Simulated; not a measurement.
# PdZn, PBE with spin-orbit coupling: a self-consistent calculation at fixed positions

Program: an electronic-structure code (development build), plane waves with its own PAW datasets. The cell is a known structure type with other elements put in, at an estimated volume. It was generated, and needn't be a real material.

## Input

Lengths are in Å, energies in eV and positions fractional. Keys for the starting density, mixing and convergence are left out.

```yaml
crystal:
  lattice:
    - [3.111349, 0.0, 0.0]
    - [0.0, 3.111349, 0.0]
    - [0.0, 0.0, 3.111349]
  atoms:
    - { symbol: Pd, position: [0.0, 0.0, 0.0] }
    - { symbol: Zn, position: [0.5, 0.5, 0.5] }
kpoints:
  mp_grid: { grid: [6, 6, 6], shift: [0.0, 0.0, 0.0] }
magnetization:
  noncollinear: true
  spin_orbit: true
scf:
  occupations: { method: fermi_dirac }
hamiltonian:
  pseudopotentials: { kind: paw_fr }
  xc: pbe
basis:
  ecutwfc: 420
```

## Result

- Free energy: -10295.0940 eV per cell, -5147.5470 eV per atom (its zero depends on the PAW datasets)
- Energy extrapolated to zero smearing: -10295.0763 eV per cell
- Valence electrons: 30
- k-points at the start of the run: 20
- Spin: spinor wavefunctions, with every site's spin moment under 0.01 μB

Electrons near each atom are the smooth valence density's integral over a sphere (radii in Å: Pd 1.40, Zn 1.40). The spheres may overlap, only waves up to 11 Å⁻¹ are summed, and the values aren't ionic charges.

| Atom | Electrons |
|---|---|
| Pd 1 | 17.18 |
| Zn 2 | 11.38 |

Long-wave Fourier components of the smooth valence density, as its integral over the cell times exp(-iG·r), in electrons:

| h k l | d, Å | Re | Im |
|---|---|---|---|
| 0 0 1 | 3.111 | 3.39 | 0.00 |
| 0 1 0 | 3.111 | 3.39 | 0.00 |
| 1 0 0 | 3.111 | 3.39 | 0.00 |
| 0 1 1 | 2.200 | 15.3 | 0.00 |
| 0 1 -1 | 2.200 | 15.3 | 0.00 |
| 1 0 1 | 2.200 | 15.3 | 0.00 |
| 1 0 -1 | 2.200 | 15.3 | 0.00 |
| 1 1 0 | 2.200 | 15.3 | 0.00 |
| 1 -1 0 | 2.200 | 15.3 | 0.00 |
| 1 1 1 | 1.796 | 0.39 | 0.00 |
| 1 1 -1 | 1.796 | 0.39 | 0.00 |
| 1 -1 1 | 1.796 | 0.39 | 0.00 |
| 1 -1 -1 | 1.796 | 0.39 | 0.00 |
| 0 0 2 | 1.556 | 9.69 | 0.00 |

This state isn't known to be the ground state.
